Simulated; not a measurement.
# Hg2Nd2, LDA: a self-consistent calculation at fixed positions

Program: an electronic-structure code (development build), plane waves with its own PAW datasets. The cell is strained, with displaced atoms. It was generated, and needn't be a real material.

## Input

Lengths are in Å, energies in eV and positions fractional. Keys for the starting density, mixing and convergence are left out.

```yaml
crystal:
  lattice:
    - [3.874869, -0.052355, -3.934382]
    - [0.001893, 3.84232, 0.054248]
    - [3.835549, 0.056142, 3.895063]
  atoms:
    - { symbol: Hg, position: [0.016664, 0.904256, 0.985241] }
    - { symbol: Hg, position: [0.475663, 0.983945, 0.442522] }
    - { symbol: Nd, position: [0.060652, 0.478849, 0.505958] }
    - { symbol: Nd, position: [0.535292, 0.4964, 0.002973] }
kpoints:
  mp_grid: { grid: [3, 5, 4], shift: [0.0, 0.0, 0.0] }
magnetization:
  spin_polarized: false
scf:
  occupations: { method: cold, width: 0.0244 }
  lower_state_search: "off"
hamiltonian:
  pseudopotentials: { kind: paw }
  xc: lda
basis:
  ecutwfc: 420
```

## Result

- Free energy: -41330.4730 eV per cell, -10332.6182 eV per atom (its zero depends on the PAW datasets)
- Energy extrapolated to zero smearing: -41330.4680 eV per cell
- Valence electrons: 68
- k-points at the start of the run: 31
- Spin: not polarised

Electrons near each atom are the smooth valence density's integral over a sphere (radii in Å: Hg 1.40, Nd 1.40). The spheres may overlap, only waves up to 11 Å⁻¹ are summed, and the values aren't ionic charges.

| Atom | Electrons |
|---|---|
| Hg 1 | 18.66 |
| Hg 2 | 18.69 |
| Nd 3 | 11.52 |
| Nd 4 | 11.50 |

Long-wave Fourier components of the smooth valence density, as the integral over the cell of the density times exp(-iG·r), in electrons:

| h k l | d, Å | Re | Im |
|---|---|---|---|
| 1 0 0 | 5.521 | -0.41 | -6.09 |
| 0 0 1 | 5.465 | 1.04 | -4.29 |
| 1 0 -1 | 3.913 | 12.9 | -1.40 |
| 1 0 1 | 3.855 | 11.9 | 12.7 |
| 0 1 0 | 3.841 | 10.2 | 8.63 |
| 1 -1 0 | 3.181 | -2.40 | -7.41 |
| 0 1 1 | 3.173 | -1.70 | 3.22 |
| 1 1 0 | 3.126 | -1.07 | 3.29 |
| 0 1 -1 | 3.113 | -1.29 | 10.5 |
| 1 -1 -1 | 2.780 | 30.2 | -15.9 |
| 2 0 0 | 2.760 | 31.8 | -5.47 |
| 0 0 2 | 2.732 | 31.4 | 9.02 |
| 1 1 1 | 2.723 | 29.9 | 10.1 |
| 1 -1 1 | 2.719 | 30.1 | -6.48 |

This state isn't known to be the ground state. Spin polarisation was switched off, and a magnetic state may lie much lower.
